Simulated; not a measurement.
# K2NaAlI6, a composed functional: a self-consistent calculation at fixed positions

Program: an electronic-structure code (development build), plane waves with its own PAW datasets. The cell is a slab in vacuum. It was generated, and needn't be a real material.

## Input

Lengths are in Å, energies in eV and positions fractional. Keys for the starting density, mixing and convergence are left out.

```yaml
crystal:
  lattice:
    - [7.567172, 0.0, 0.0]
    - [3.724586, -6.378469, 0.0]
    - [0.0, 0.0, 15.967934]
  atoms:
    - { symbol: K, position: [0.539703, 0.530047, 0.336356] }
    - { symbol: K, position: [0.873872, 0.85495, 0.14554] }
    - { symbol: Na, position: [0.547624, 0.53059, 0.04439] }
    - { symbol: Al, position: [0.19172, 0.208517, 0.237417] }
    - { symbol: I, position: [0.505482, 0.052605, 0.327546] }
    - { symbol: I, position: [0.050356, 0.491134, 0.323099] }
    - { symbol: I, position: [0.906223, 0.352445, 0.15289] }
    - { symbol: I, position: [0.362838, 0.904012, 0.154965] }
    - { symbol: I, position: [0.345216, 0.358615, 0.152294] }
    - { symbol: I, position: [0.060136, 0.045009, 0.325269] }
kpoints:
  mp_grid: { grid: [3, 3, 1], shift: [0.0, 0.5, 0.0] }
magnetization:
  spin_polarized: false
scf:
  occupations: { method: fermi_dirac, width: 0.0462 }
  lower_state_search: "off"
hamiltonian:
  pseudopotentials: { kind: paw }
  xc: { exchange: { b88: 0.1, rpw86: 0.9 }, correlation: lda }
basis:
  ecutwfc: 420
```

## Result

- Free energy: -50958.5272 eV per cell, -5095.8527 eV per atom (its zero depends on the PAW datasets)
- Energy extrapolated to zero smearing: -50958.5272 eV per cell
- Valence electrons: 132
- k-points at the start of the run: 5
- Spin: not polarised

Electrons near each atom are the smooth valence density's integral over a sphere (radii in Å: K 1.40, Na 1.40, Al 1.40, I 1.40). The spheres may overlap, only waves up to 11 Å⁻¹ are summed, and the values aren't ionic charges.

| Atom | Electrons |
|---|---|
| K 1 | 7.79 |
| K 2 | 7.80 |
| Na 3 | 8.22 |
| Al 4 | 3.58 |
| I 5 | 15.29 |
| I 6 | 15.40 |
| I 7 | 15.39 |
| I 8 | 15.37 |
| I 9 | 15.35 |
| I 10 | 15.34 |

Long-wave Fourier components of the smooth valence density, as its integral over the cell times exp(-iG·r), in electrons:

| h k l | d, Å | Re | Im |
|---|---|---|---|
| 0 0 1 | 15.968 | 15.0 | -105 |
| 0 0 2 | 7.984 | -44.9 | -11.5 |
| 1 0 0 | 6.535 | -1.44 | -17.6 |
| 1 1 0 | 6.482 | -12.2 | -16.2 |
| 0 1 0 | 6.378 | -2.52 | -18.1 |
| 1 0 1 | 6.048 | -25.5 | -3.63 |
| 1 0 -1 | 6.048 | 7.17 | 3.53 |
| 1 1 1 | 6.006 | -5.32 | 8.27 |
| 1 1 -1 | 6.006 | 17.9 | -20.8 |
| 0 1 1 | 5.923 | -27.3 | -2.65 |
| 0 1 -1 | 5.923 | 5.07 | 2.54 |
| 0 0 3 | 5.323 | 6.23 | -11.8 |
| 1 0 2 | 5.057 | -12.6 | 19.3 |
| 1 0 -2 | 5.057 | -8.71 | 3.83 |

This state isn't known to be the ground state.
